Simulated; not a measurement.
# La2Ge4B2Li, a composed functional: a self-consistent calculation at fixed positions

Program: an electronic-structure code (development build), plane waves with its own PAW datasets. The cell is a known structure type with other elements put in, at an estimated volume. It was generated, and needn't be a real material.

## Input

Lengths are in Å, energies in eV and positions fractional. Keys for the starting density, mixing and convergence are left out.

```yaml
crystal:
  lattice:
    - [3.948032, 0.0, 0.0]
    - [1.974016, -10.03024, 0.0]
    - [0.0, 0.0, -4.161516]
  atoms:
    - { symbol: La, position: [0.16537, 0.66926, 0.0] }
    - { symbol: La, position: [0.83463, 0.33074, 0.0] }
    - { symbol: Ge, position: [0.05651, 0.88698, 0.5] }
    - { symbol: Ge, position: [0.94349, 0.11302, 0.5] }
    - { symbol: Ge, position: [0.4433, 0.1134, 0.0] }
    - { symbol: Ge, position: [0.5567, 0.8866, 0.0] }
    - { symbol: B, position: [0.28647, 0.42706, 0.5] }
    - { symbol: B, position: [0.71353, 0.57294, 0.5] }
    - { symbol: Li, position: [0.0, 0.0, 0.0] }
kpoints:
  mp_grid: { grid: [4, 1, 3], shift: [0, 0, 0] }
magnetization:
  spin_polarized: false
scf:
  occupations: { method: fermi_dirac }
hamiltonian:
  pseudopotentials: { kind: paw }
  xc: { exchange: pbe, correlation: pbe, exx: { coeff: 0.307 } }
basis:
  ecutwfc: 420
```

## Result

The hybrid ran on the mesh above. Its free energy and density were then corrected to a 5×2×4 mesh, by adding the change that a PBE run showed between the two meshes.

- Free energy: -30206.5297 eV per cell, -3356.2811 eV per atom (its zero depends on the PAW datasets)
- Valence electrons: 87
- k-points at the start of the run: 6
- Spin: not polarised

Electrons near each atom are the smooth valence density's integral over a sphere (radii in Å: La 1.40, Ge 1.40, B 1.15, Li 1.40). The spheres may overlap, only waves up to 11 Å⁻¹ are summed, and the values aren't ionic charges.

| Atom | Electrons |
|---|---|
| La 1 | 8.20 |
| La 2 | 8.20 |
| Ge 3 | 13.11 |
| Ge 4 | 13.11 |
| Ge 5 | 13.18 |
| Ge 6 | 13.18 |
| B 7 | 2.23 |
| B 8 | 2.23 |
| Li 9 | 4.13 |

Long-wave Fourier components of the smooth valence density, as its integral over the cell times exp(-iG·r), in electrons:

| h k l | d, Å | Re | Im |
|---|---|---|---|
| 0 1 0 | 10.030 | 28.8 | 0.00 |
| 0 2 0 | 5.015 | 4.44 | 0.00 |
| 0 0 1 | 4.162 | 10.8 | 0.00 |
| 1 0 0 | 3.874 | 7.20 | 0.00 |
| 1 1 0 | 3.874 | 7.25 | 0.00 |
| 0 1 1 | 3.844 | 0.03 | 0.00 |
| 0 1 -1 | 3.844 | 0.03 | 0.00 |
| 1 2 0 | 3.400 | -5.43 | 0.00 |
| 1 -1 0 | 3.400 | -5.41 | 0.00 |
| 0 3 0 | 3.343 | -11.2 | 0.00 |
| 0 2 1 | 3.203 | -4.50 | 0.00 |
| 0 2 -1 | 3.203 | -4.50 | 0.00 |
| 1 0 1 | 2.835 | -29.1 | 0.00 |
| 1 0 -1 | 2.835 | -29.1 | 0.00 |

This state isn't known to be the ground state.
